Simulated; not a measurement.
# Hg4Cs2S6, r2SCAN with spin-orbit coupling: a self-consistent calculation at fixed positions

Program: an electronic-structure code (development build), plane waves with its own PAW datasets. The cell is a known structure type with other elements put in, then strained and with its atoms displaced. It was generated, and needn't be a real material.

## Input

Lengths are in Å, energies in eV and positions fractional. Keys for the starting density, mixing and convergence are left out.

```yaml
crystal:
  lattice:
    - [4.248402, 0.020472, 0.018006]
    - [2.087064, -7.547818, -0.077053]
    - [-0.046665, -0.122948, -10.510049]
  atoms:
    - { symbol: Hg, position: [0.538309, 0.101152, 0.738484] }
    - { symbol: Hg, position: [0.614863, 0.854351, 0.257448] }
    - { symbol: Hg, position: [0.000174, 0.006604, 0.010995] }
    - { symbol: Hg, position: [0.942685, 0.998213, 0.497198] }
    - { symbol: Cs, position: [0.784795, 0.538381, 0.742939] }
    - { symbol: Cs, position: [0.173584, 0.51178, 0.251229] }
    - { symbol: S, position: [0.377527, 0.25191, 0.92662] }
    - { symbol: S, position: [0.607844, 0.788066, 0.450489] }
    - { symbol: S, position: [0.54873, 0.749357, 0.069611] }
    - { symbol: S, position: [0.409065, 0.230631, 0.560363] }
    - { symbol: S, position: [0.083209, 0.907038, 0.746748] }
    - { symbol: S, position: [0.964743, 0.151729, 0.251955] }
kpoints:
  mp_grid: { grid: [5, 3, 2], shift: [0.5, 0.0, 0.0] }
magnetization:
  noncollinear: true
  spin_orbit: true
scf:
  occupations: { method: fermi_dirac, width: 0.0738 }
hamiltonian:
  pseudopotentials: { kind: paw_fr }
  xc: r2scan
basis:
  ecutwfc: 500
```

## Result

- Free energy: -71991.6444 eV per cell, -5999.3037 eV per atom (its zero depends on the PAW datasets)
- Energy extrapolated to zero smearing: -71991.5266 eV per cell
- Valence electrons: 134
- k-points at the start of the run: 16
- Spin: spinor wavefunctions, with every site's spin moment under 0.01 μB

Electrons near each atom are the smooth valence density's integral over a sphere (radii in Å: Hg 1.40, Cs 1.40, S 1.32). The spheres may overlap, only waves up to 11 Å⁻¹ are summed, and the values aren't ionic charges.

| Atom | Electrons |
|---|---|
| Hg 1 | 19.05 |
| Hg 2 | 19.09 |
| Hg 3 | 18.36 |
| Hg 4 | 18.51 |
| Cs 5 | 6.69 |
| Cs 6 | 6.72 |
| S 7 | 5.24 |
| S 8 | 5.66 |
| S 9 | 5.43 |
| S 10 | 5.54 |
| S 11 | 5.30 |
| S 12 | 5.11 |

Long-wave Fourier components of the smooth valence density, as its integral over the cell times exp(-iG·r), in electrons:

| h k l | d, Å | Re | Im |
|---|---|---|---|
| 0 0 1 | 10.508 | -3.32 | -1.25 |
| 0 1 0 | 7.556 | 57.5 | 3.78 |
| 0 1 1 | 6.203 | 20.9 | 2.33 |
| 0 1 -1 | 6.069 | -27.0 | -4.02 |
| 0 0 2 | 5.254 | -8.22 | -3.45 |
| 0 1 2 | 4.361 | 13.5 | -5.71 |
| 0 1 -2 | 4.268 | 15.3 | -1.58 |
| 1 0 0 | 4.100 | 0.83 | 17.2 |
| 1 1 0 | 4.080 | -1.89 | 11.1 |
| 1 0 -1 | 3.838 | -1.41 | -1.82 |
| 1 1 -1 | 3.805 | 17.1 | -11.6 |
| 1 0 1 | 3.801 | 6.08 | -13.5 |
| 1 1 1 | 3.800 | -9.04 | -3.86 |
| 0 2 0 | 3.778 | 23.9 | -2.63 |

A later search on this cell and these settings reached a lower state, so the state above isn't the ground state.
